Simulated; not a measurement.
# S2PdCr, r2SCAN: a self-consistent calculation at fixed positions

Program: an electronic-structure code (development build), plane waves with its own PAW datasets. The cell is a known structure type with other elements put in, then strained and with its atoms displaced. It was generated, and needn't be a real material.

## Input

Lengths are in Å, energies in eV and positions fractional. Keys for the starting density, mixing and convergence are left out.

```yaml
crystal:
  lattice:
    - [1.783181, 3.078846, -0.032138]
    - [-1.727848, 3.046899, -0.05225]
    - [0.017533, -2.129066, 6.227592]
  atoms:
    - { symbol: S, position: [0.700346, 0.742031, 0.214233] }
    - { symbol: S, position: [0.26689, 0.233499, 0.779577] }
    - { symbol: Pd, position: [0.877472, 0.808504, 0.562308] }
    - { symbol: Cr, position: [0.004135, 0.989374, 0.990768] }
kpoints:
  mp_grid: { grid: [6, 6, 3], shift: [0.0, 0.0, 0.5] }
magnetization:
  spin_polarized: false
scf:
  occupations: { method: gaussian, width: 0.0188 }
  lower_state_search: "off"
hamiltonian:
  pseudopotentials: { kind: paw }
  xc: r2scan
basis:
  ecutwfc: 500
```

## Result

- Free energy: -12180.8287 eV per cell, -3045.2072 eV per atom (its zero depends on the PAW datasets)
- Energy extrapolated to zero smearing: -12180.8284 eV per cell
- Valence electrons: 44
- k-points at the start of the run: 56
- Spin: not polarised

Electrons near each atom are the smooth valence density's integral over a sphere (radii in Å: S 1.32, Pd 1.40, Cr 1.40). The spheres may overlap, only waves up to 11 Å⁻¹ are summed, and the values aren't ionic charges.

| Atom | Electrons |
|---|---|
| S 1 | 5.55 |
| S 2 | 5.59 |
| Pd 3 | 17.55 |
| Cr 4 | 13.43 |

Long-wave Fourier components of the smooth valence density, as its integral over the cell times exp(-iG·r), in electrons:

| h k l | d, Å | Re | Im |
|---|---|---|---|
| 0 0 1 | 6.197 | -0.40 | 6.84 |
| 0 0 2 | 3.099 | 12.9 | -7.50 |
| 1 1 -1 | 3.035 | 17.7 | -8.44 |
| 1 0 0 | 3.027 | 16.7 | 7.78 |
| 0 1 0 | 2.971 | 13.5 | 11.4 |
| 1 0 -1 | 2.918 | -0.30 | -11.7 |
| 0 1 -1 | 2.894 | 4.68 | -11.5 |
| 1 1 0 | 2.884 | 0.02 | 9.89 |
| 1 1 -2 | 2.590 | 2.57 | 3.72 |
| 1 0 1 | 2.557 | 2.24 | -3.05 |
| 0 1 1 | 2.506 | 4.74 | -5.81 |
| 0 1 -2 | 2.373 | 2.68 | 8.06 |
| 1 0 -2 | 2.372 | 7.22 | 8.10 |
| 1 1 1 | 2.332 | 6.60 | -8.61 |

This state isn't known to be the ground state.
